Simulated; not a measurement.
# NbGa6, r2SCAN: a self-consistent calculation at fixed positions

Program: an electronic-structure code (development build), plane waves with its own PAW datasets. The cell is a known structure type with other elements put in, at an estimated volume. It was generated, and needn't be a real material.

## Input

Lengths are in Å, energies in eV and positions fractional. Keys for the starting density, mixing and convergence are left out.

```yaml
crystal:
  lattice:
    - [5.042884, 0.0, 0.0]
    - [0.0, 5.042884, 0.0]
    - [0.0, 0.0, 5.042884]
  atoms:
    - { symbol: Nb, position: [0.0, 0.0, 0.0] }
    - { symbol: Ga, position: [0.2043, 0.5, 0.5] }
    - { symbol: Ga, position: [0.5, 0.2043, 0.5] }
    - { symbol: Ga, position: [0.7957, 0.5, 0.5] }
    - { symbol: Ga, position: [0.5, 0.7957, 0.5] }
    - { symbol: Ga, position: [0.5, 0.5, 0.2043] }
    - { symbol: Ga, position: [0.5, 0.5, 0.7957] }
kpoints:
  mp_grid: { grid: [4, 4, 4], shift: [0.5, 0.5, 0.5] }
magnetization:
  spin_polarized: false
scf:
  occupations: { method: fermi_dirac }
  lower_state_search: "off"
hamiltonian:
  pseudopotentials: { kind: paw }
  xc: r2scan
basis:
  ecutwfc: 500
```

## Result

- Free energy: -27287.0188 eV per cell, -3898.1455 eV per atom (its zero depends on the PAW datasets)
- Energy extrapolated to zero smearing: -27286.9086 eV per cell
- Valence electrons: 91
- k-points at the start of the run: 4
- Spin: not polarised

Electrons near each atom are the smooth valence density's integral over a sphere (radii in Å: Nb 1.40, Ga 1.40). The spheres may overlap, only waves up to 11 Å⁻¹ are summed, and the values aren't ionic charges.

| Atom | Electrons |
|---|---|
| Nb 1 | 10.95 |
| Ga 2 | 13.66 |
| Ga 3 | 13.66 |
| Ga 4 | 13.66 |
| Ga 5 | 13.66 |
| Ga 6 | 13.66 |
| Ga 7 | 13.66 |

Long-wave Fourier components of the smooth valence density, as its integral over the cell times exp(-iG·r), in electrons:

| h k l | d, Å | Re | Im |
|---|---|---|---|
| 0 0 1 | 5.043 | -28.7 | 0.00 |
| 0 1 0 | 5.043 | -28.7 | 0.00 |
| 1 0 0 | 5.043 | -28.7 | 0.00 |
| 0 1 1 | 3.566 | 16.5 | 0.00 |
| 0 1 -1 | 3.566 | 16.5 | 0.00 |
| 1 0 1 | 3.566 | 16.5 | 0.00 |
| 1 0 -1 | 3.566 | 16.5 | 0.00 |
| 1 1 0 | 3.566 | 16.5 | 0.00 |
| 1 -1 0 | 3.566 | 16.5 | 0.00 |
| 1 1 1 | 2.912 | 21.7 | 0.00 |
| 1 1 -1 | 2.912 | 21.7 | 0.00 |
| 1 -1 1 | 2.912 | 21.7 | 0.00 |
| 1 -1 -1 | 2.912 | 21.7 | 0.00 |
| 0 0 2 | 2.521 | 24.7 | 0.00 |

This state isn't known to be the ground state.
